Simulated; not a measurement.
# In4Sb8S16Cl4, a composed functional: a self-consistent calculation at fixed positions

Program: an electronic-structure code (development build), plane waves with its own PAW datasets. The cell is disordered. It was generated, and needn't be a real material.

## Input

Lengths are in Å, energies in eV and positions fractional. Keys for the starting density, mixing and convergence are left out.

```yaml
crystal:
  lattice:
    - [8.450847, 0.675249, 0.417578]
    - [-0.8596, 9.372791, -1.060467]
    - [-0.567998, -0.647836, 9.986942]
  atoms:
    - { symbol: In, position: [0.995324, 0.785428, 0.523843] }
    - { symbol: In, position: [0.030363, 0.458458, 0.601673] }
    - { symbol: In, position: [0.645897, 0.817325, 0.63016] }
    - { symbol: In, position: [0.409644, 0.954572, 0.259703] }
    - { symbol: Sb, position: [0.000707, 0.988059, 0.031139] }
    - { symbol: Sb, position: [0.301785, 0.403099, 0.819756] }
    - { symbol: Sb, position: [0.85655, 0.487515, 0.934172] }
    - { symbol: Sb, position: [0.144787, 0.231872, 0.269051] }
    - { symbol: Sb, position: [0.642869, 0.096396, 0.859173] }
    - { symbol: Sb, position: [0.917556, 0.507105, 0.298719] }
    - { symbol: Sb, position: [0.000197, 0.185048, 0.795866] }
    - { symbol: Sb, position: [0.475205, 0.577897, 0.30534] }
    - { symbol: S, position: [0.397937, 0.587486, 0.621189] }
    - { symbol: S, position: [0.543256, 0.092327, 0.536345] }
    - { symbol: S, position: [0.223865, 0.819658, 0.75912] }
    - { symbol: S, position: [0.912938, 0.747511, 0.807392] }
    - { symbol: S, position: [0.719357, 0.707278, 0.147286] }
    - { symbol: S, position: [0.628422, 0.348156, 0.719037] }
    - { symbol: S, position: [0.16253, 0.059028, 0.491356] }
    - { symbol: S, position: [0.336754, 0.818534, 0.498559] }
    - { symbol: S, position: [0.346018, 0.005945, 0.978103] }
    - { symbol: S, position: [0.777648, 0.265097, 0.10866] }
    - { symbol: S, position: [0.865015, 0.171716, 0.516116] }
    - { symbol: S, position: [0.690181, 0.504632, 0.521366] }
    - { symbol: Cl, position: [0.324521, 0.088343, 0.731505] }
    - { symbol: Cl, position: [0.171315, 0.717784, 0.266319] }
    - { symbol: Cl, position: [0.227845, 0.742831, 0.008437] }
    - { symbol: Cl, position: [0.336414, 0.306885, 0.522611] }
    - { symbol: S, position: [0.49509, 0.25917, 0.239207] }
    - { symbol: S, position: [0.740737, 0.924282, 0.365446] }
    - { symbol: S, position: [0.509126, 0.730479, 0.879526] }
    - { symbol: S, position: [0.174233, 0.459464, 0.097364] }
kpoints:
  mp_grid: { grid: [2, 2, 2], shift: [0.5, 0.0, 0.5] }
magnetization:
  spin_polarized: false
scf:
  occupations: { method: fermi_dirac, width: 0.0801 }
  lower_state_search: "off"
hamiltonian:
  pseudopotentials: { kind: paw }
  xc:
    exchange: { pbe: { weight: 1.0, kappa: 1.092, mu: 0.2704 } }
    correlation: pbesol
basis:
  ecutwfc: 420
```

## Result

- Free energy: -94010.6606 eV per cell, -2937.8331 eV per atom (its zero depends on the PAW datasets)
- Energy extrapolated to zero smearing: -94010.4283 eV per cell
- Valence electrons: 296
- k-points at the start of the run: 4
- Spin: not polarised

Electrons near each atom are the smooth valence density's integral over a sphere (radii in Å: In 1.40, Sb 1.40, S 1.32, Cl 1.28). The spheres may overlap, only waves up to 11 Å⁻¹ are summed, and the values aren't ionic charges.

| Atom | Electrons |
|---|---|
| In 1 | 11.29 |
| In 2 | 11.29 |
| In 3 | 11.25 |
| In 4 | 11.22 |
| Sb 5 | 12.77 |
| Sb 6 | 12.75 |
| Sb 7 | 12.75 |
| Sb 8 | 12.81 |
| Sb 9 | 12.79 |
| Sb 10 | 12.81 |
| Sb 11 | 12.88 |
| Sb 12 | 12.69 |
| S 13 | 5.02 |
| S 14 | 4.99 |
| S 15 | 4.96 |
| S 16 | 5.07 |
| S 17 | 5.00 |
| S 18 | 5.03 |
| S 19 | 5.06 |
| S 20 | 5.10 |
| S 21 | 5.02 |
| S 22 | 5.05 |
| S 23 | 4.97 |
| S 24 | 5.08 |
| Cl 25 | 6.19 |
| Cl 26 | 6.22 |
| Cl 27 | 6.15 |
| Cl 28 | 6.18 |
| S 29 | 5.01 |
| S 30 | 5.00 |
| S 31 | 4.95 |
| S 32 | 5.09 |

Long-wave Fourier components of the smooth valence density, as its integral over the cell times exp(-iG·r), in electrons:

| h k l | d, Å | Re | Im |
|---|---|---|---|
| 0 0 1 | 9.876 | -9.30 | 11.7 |
| 0 1 0 | 9.331 | -4.28 | -4.20 |
| 1 0 0 | 8.486 | 16.0 | -13.4 |
| 0 1 -1 | 7.447 | -3.29 | -19.9 |
| 1 0 -1 | 6.487 | 19.6 | 2.20 |
| 1 0 1 | 6.387 | 0.07 | 4.25 |
| 1 -1 0 | 6.340 | -6.87 | 5.64 |
| 0 1 1 | 6.270 | 18.8 | -3.69 |
| 1 1 0 | 6.218 | -16.8 | -16.2 |
| 1 -1 1 | 5.608 | -17.7 | 0.00 |
| 1 1 -1 | 5.587 | 31.8 | -4.42 |
| 1 -1 -1 | 5.099 | 2.65 | -0.92 |
| 1 1 1 | 4.988 | -1.97 | -2.37 |
| 0 0 2 | 4.938 | -18.7 | 15.1 |

This state isn't known to be the ground state.
